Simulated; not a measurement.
# ReO6Ba2Sr, PBE with spin-orbit coupling: a self-consistent calculation at fixed positions

Program: an electronic-structure code (development build), plane waves with its own PAW datasets. The cell is a known structure type with other elements put in, at an estimated volume. It was generated, and needn't be a real material.

## Input

Lengths are in Å, energies in eV and positions fractional. Keys for the starting density, mixing and convergence are left out.

```yaml
crystal:
  lattice:
    - [0.0, 4.273174, 4.273174]
    - [4.273174, 0.0, 4.273174]
    - [4.273174, 4.273174, 0.0]
  atoms:
    - { symbol: Re, position: [0.0, 0.0, 0.0] }
    - { symbol: O, position: [0.767, 0.233, 0.233] }
    - { symbol: O, position: [0.233, 0.767, 0.233] }
    - { symbol: O, position: [0.233, 0.767, 0.767] }
    - { symbol: O, position: [0.767, 0.233, 0.767] }
    - { symbol: O, position: [0.233, 0.233, 0.767] }
    - { symbol: O, position: [0.767, 0.767, 0.233] }
    - { symbol: Ba, position: [0.25, 0.25, 0.25] }
    - { symbol: Ba, position: [0.75, 0.75, 0.75] }
    - { symbol: Sr, position: [0.5, 0.5, 0.5] }
kpoints:
  mp_grid: { grid: [4, 4, 4], shift: [0.0, 0.0, 0.0] }
magnetization:
  noncollinear: true
  spin_orbit: true
scf:
  occupations: { method: gaussian, width: 0.0201 }
hamiltonian:
  pseudopotentials: { kind: paw_fr }
  xc: pbe
basis:
  ecutwfc: 420
```

## Result

- Free energy: -29761.9665 eV per cell, -2976.1967 eV per atom (its zero depends on the PAW datasets)
- Energy extrapolated to zero smearing: -29761.9652 eV per cell
- Valence electrons: 81
- k-points at the start of the run: 8
- Spin: spinor wavefunctions, with every site's spin moment under 0.01 μB

Electrons near each atom are the smooth valence density's integral over a sphere (radii in Å: Re 1.40, O 0.95, Ba 1.40, Sr 1.40). The spheres may overlap, only waves up to 11 Å⁻¹ are summed, and the values aren't ionic charges.

| Atom | Electrons |
|---|---|
| Re 1 | 14.09 |
| O 2 | 5.67 |
| O 3 | 5.67 |
| O 4 | 5.67 |
| O 5 | 5.67 |
| O 6 | 5.67 |
| O 7 | 5.67 |
| Ba 8 | 7.33 |
| Ba 9 | 7.33 |
| Sr 10 | 8.51 |

Long-wave Fourier components of the smooth valence density, as the integral over the cell of the density times exp(-iG·r), in electrons:

| h k l | d, Å | Re | Im |
|---|---|---|---|
| 0 0 1 | 4.934 | 7.72 | 0.00 |
| 0 1 0 | 4.934 | 7.72 | 0.00 |
| 1 0 0 | 4.934 | 7.72 | 0.00 |
| 1 1 1 | 4.934 | 7.72 | 0.00 |
| 0 1 1 | 4.273 | 16.9 | 0.00 |
| 1 0 1 | 4.273 | 16.9 | 0.00 |
| 1 1 0 | 4.273 | 16.9 | 0.00 |
| 0 1 -1 | 3.022 | 11.0 | 0.00 |
| 1 0 -1 | 3.022 | 11.0 | 0.00 |
| 1 1 2 | 3.022 | 11.0 | 0.00 |
| 1 2 1 | 3.022 | 11.0 | 0.00 |
| 1 -1 0 | 3.022 | 11.0 | 0.00 |
| 2 1 1 | 3.022 | 11.0 | 0.00 |
| 0 1 2 | 2.577 | 2.00 | 0.00 |

A later search on this cell and these settings reached a state 2.0 meV per atom lower, so the state above isn't the ground state.
